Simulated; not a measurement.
# Cu2Al2O4, PBE: a self-consistent calculation at fixed positions

Program: an electronic-structure code (development build), plane waves with its own PAW datasets. The cell is strained, with displaced atoms. It was generated, and needn't be a real material. It carries a charge of -1 e.

## Input

Lengths are in Å, energies in eV and positions fractional. Keys for the starting density, mixing and convergence are left out.

```yaml
crystal:
  lattice:
    - [1.453183, 2.489536, 0.02958]
    - [-1.301658, 2.402053, 0.042547]
    - [-0.051238, 0.164545, 11.438712]
  atoms:
    - { symbol: Cu, position: [0.33316, 0.351013, 0.248598], spin: 1, spin_axis: [-0.18942, 0.37913, -0.90575] }
    - { symbol: Cu, position: [0.674241, 0.601132, 0.74974], spin: 1, spin_axis: [0.57686, 0.79659, 0.18077] }
    - { symbol: Al, position: [0.08122, 0.02009, 0.987093] }
    - { symbol: Al, position: [0.057628, 0.890891, 0.494313] }
    - { symbol: O, position: [0.255304, 0.418657, 0.090207] }
    - { symbol: O, position: [0.619002, 0.688478, 0.586845] }
    - { symbol: O, position: [0.259496, 0.305326, 0.417017] }
    - { symbol: O, position: [0.602669, 0.732006, 0.920099] }
kpoints:
  mp_grid: { grid: [7, 8, 2], shift: [0.5, 0.0, 0.5] }
magnetization:
  noncollinear: true
  spin_orbit: false
scf:
  occupations: { method: fermi_dirac }
hamiltonian:
  pseudopotentials: { kind: paw }
  xc: pbe
total_charge: -1
basis:
  ecutwfc: 420
```

## Result

- Free energy: -16585.0341 eV per cell, -2073.1293 eV per atom (its zero depends on the PAW datasets)
- Energy extrapolated to zero smearing: -16584.9849 eV per cell
- Valence electrons: 69
- k-points at the start of the run: 56
- Spin: spinor wavefunctions, with every site's spin moment under 0.01 μB

Electrons near each atom are the smooth valence density's integral over a sphere (radii in Å: Cu 1.40, Al 1.40, O 0.95). The spheres may overlap, only waves up to 11 Å⁻¹ are summed, and the values aren't ionic charges.

| Atom | Electrons |
|---|---|
| Cu 1 | 19.11 |
| Cu 2 | 19.00 |
| Al 3 | 5.38 |
| Al 4 | 4.95 |
| O 5 | 5.90 |
| O 6 | 5.91 |
| O 7 | 6.01 |
| O 8 | 6.07 |

Long-wave Fourier components of the smooth valence density, as the integral over the cell of the density times exp(-iG·r), in electrons:

| h k l | d, Å | Re | Im |
|---|---|---|---|
| 0 0 1 | 11.435 | 0.12 | -0.08 |
| 0 0 2 | 5.717 | -20.6 | -0.50 |
| 0 0 3 | 3.812 | -0.40 | 0.08 |
| 0 0 4 | 2.859 | 20.2 | 1.52 |
| 1 0 0 | 2.464 | -18.7 | -2.70 |
| 1 1 0 | 2.441 | -15.8 | -3.06 |
| 1 0 1 | 2.411 | -29.4 | -2.47 |
| 1 0 -1 | 2.406 | 28.7 | 2.03 |
| 1 1 1 | 2.402 | 31.5 | 5.88 |
| 1 1 -1 | 2.373 | -29.3 | -2.50 |
| 0 1 0 | 2.335 | -23.9 | -0.75 |
| 0 1 1 | 2.298 | -24.5 | 0.45 |
| 0 0 5 | 2.287 | 0.48 | 0.68 |
| 0 1 -1 | 2.277 | 22.7 | 2.91 |

This state isn't known to be the ground state.
